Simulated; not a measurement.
# AuY, r2SCAN: a self-consistent calculation at fixed positions

Program: an electronic-structure code (development build), plane waves with its own PAW datasets. The cell is a known structure type with other elements put in, at an estimated volume. It was generated, and needn't be a real material.

## Input

Lengths are in Å, energies in eV and positions fractional. Keys for the starting density, mixing and convergence are left out.

```yaml
crystal:
  lattice:
    - [3.491604, 0.0, 0.0]
    - [0.0, 3.491604, 0.0]
    - [0.0, 0.0, 3.491604]
  atoms:
    - { symbol: Au, position: [0.0, 0.0, 0.0] }
    - { symbol: "Y", position: [0.5, 0.5, 0.5] }
kpoints:
  mp_grid: { grid: [5, 5, 5], shift: [0.0, 0.0, 0.0] }
magnetization:
  spin_polarized: false
scf:
  occupations: { method: tetrahedron }
  lower_state_search: "off"
hamiltonian:
  pseudopotentials: { kind: paw }
  xc: r2scan
basis:
  ecutwfc: 500
```

## Result

- Free energy: -17025.0049 eV per cell, -8512.5025 eV per atom (its zero depends on the PAW datasets)
- Valence electrons: 30
- k-points at the start of the run: 10
- Spin: not polarised

Electrons near each atom are the smooth valence density's integral over a sphere (radii in Å: Au 1.40, Y 1.40). The spheres may overlap, only waves up to 11 Å⁻¹ are summed, and the values aren't ionic charges.

| Atom | Electrons |
|---|---|
| Au 1 | 18.03 |
| Y 2 | 8.90 |

Long-wave Fourier components of the smooth valence density, as its integral over the cell times exp(-iG·r), in electrons:

| h k l | d, Å | Re | Im |
|---|---|---|---|
| 0 0 1 | 3.492 | 7.14 | 0.00 |
| 0 1 0 | 3.492 | 7.14 | 0.00 |
| 1 0 0 | 3.492 | 7.14 | 0.00 |
| 0 1 1 | 2.469 | 13.6 | 0.00 |
| 0 1 -1 | 2.469 | 13.6 | 0.00 |
| 1 0 1 | 2.469 | 13.6 | 0.00 |
| 1 0 -1 | 2.469 | 13.6 | 0.00 |
| 1 1 0 | 2.469 | 13.6 | 0.00 |
| 1 -1 0 | 2.469 | 13.6 | 0.00 |
| 1 1 1 | 2.016 | 4.07 | 0.00 |
| 1 1 -1 | 2.016 | 4.07 | 0.00 |
| 1 -1 1 | 2.016 | 4.07 | 0.00 |
| 1 -1 -1 | 2.016 | 4.07 | 0.00 |
| 0 0 2 | 1.746 | 7.44 | 0.00 |

This state isn't known to be the ground state.
